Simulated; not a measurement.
# Co2H7VCs, a composed functional +U: a self-consistent calculation at fixed positions

Program: an electronic-structure code (development build), plane waves with its own PAW datasets. The cell is a known structure type with other elements put in, at an estimated volume. It was generated, and needn't be a real material.

## Input

Lengths are in Å, energies in eV and positions fractional. Keys for the starting density, mixing and convergence are left out.

```yaml
crystal:
  lattice:
    - [3.479512, 3.85032, 0.0]
    - [3.479512, -3.85032, 0.0]
    - [0.773673, 0.0, -5.388903]
  atoms:
    - { symbol: Co, position: [0.9455, 0.6605, 0.5806] }
    - { symbol: Co, position: [0.3395, 0.0545, 0.4194] }
    - { symbol: H, position: [0.6826, 0.6338, 0.7743] }
    - { symbol: H, position: [0.3662, 0.3174, 0.2257] }
    - { symbol: H, position: [0.8561, 0.5295, 0.3352] }
    - { symbol: H, position: [0.4705, 0.1439, 0.6648] }
    - { symbol: H, position: [0.1842, 0.5564, 0.7199] }
    - { symbol: H, position: [0.4436, 0.8158, 0.2801] }
    - { symbol: H, position: [0.0068, 0.9932, 0.5] }
    - { symbol: V, position: [0.4975, 0.5025, 0.5] }
    - { symbol: Cs, position: [0.89532, 0.10468, 0.0] }
kpoints:
  mp_grid: { grid: [4, 4, 4], shift: [0.5, 0.5, 0.0] }
magnetization:
  spin_polarized: false
scf:
  occupations: { method: fermi_dirac }
  lower_state_search: "off"
hamiltonian:
  pseudopotentials: { kind: paw }
  xc: { exchange: r2scan, correlation: pbesol }
  hubbard:
    projectors: all-electron-ortho-atomic
    sites: [{ species: V, l: d, u_eff: 5.08 }]
basis:
  ecutwfc: 500
```

## Result

- Free energy: -18993.5787 eV per cell, -1726.6890 eV per atom (its zero depends on the PAW datasets)
- Energy extrapolated to zero smearing: -18993.4837 eV per cell
- Valence electrons: 63
- k-points at the start of the run: 22
- Spin: not polarised

Electrons near each atom are the smooth valence density's integral over a sphere (radii in Å: Co 1.39, H 0.66, V 1.40, Cs 1.40). The spheres may overlap, only waves up to 11 Å⁻¹ are summed, and the values aren't ionic charges.

| Atom | Electrons |
|---|---|
| Co 1 | 16.82 |
| Co 2 | 16.82 |
| H 3 | 0.69 |
| H 4 | 0.69 |
| H 5 | 0.68 |
| H 6 | 0.68 |
| H 7 | 0.68 |
| H 8 | 0.68 |
| H 9 | 0.67 |
| V 10 | 11.97 |
| Cs 11 | 6.71 |

Eigenvalues of the Hubbard occupation matrices (for one spin):

- V 10 3d: 0.01 0.11 0.13 0.73 0.82

Long-wave Fourier components of the smooth valence density, as its integral over the cell times exp(-iG·r), in electrons:

| h k l | d, Å | Re | Im |
|---|---|---|---|
| 0 0 1 | 5.389 | -33.5 | 0.00 |
| 0 1 0 | 5.134 | -0.84 | 4.68 |
| 1 0 0 | 5.134 | -0.84 | -4.68 |
| 0 1 1 | 3.931 | -0.72 | -19.4 |
| 1 0 1 | 3.931 | -0.72 | 19.4 |
| 1 -1 0 | 3.850 | 5.15 | -23.5 |
| 0 1 -1 | 3.535 | 14.8 | 1.28 |
| 1 0 -1 | 3.535 | 14.8 | -1.28 |
| 1 1 0 | 3.444 | -9.42 | 0.00 |
| 1 -1 1 | 3.133 | -2.89 | 25.3 |
| 1 -1 -1 | 3.133 | -2.89 | 25.3 |
| 1 1 1 | 3.110 | 3.70 | 0.00 |
| 1 1 -1 | 2.731 | 18.9 | 0.00 |
| 0 0 2 | 2.695 | 20.1 | 0.00 |

A later search on this cell and these settings reached a state 30 meV per atom lower, so the state above isn't the ground state.
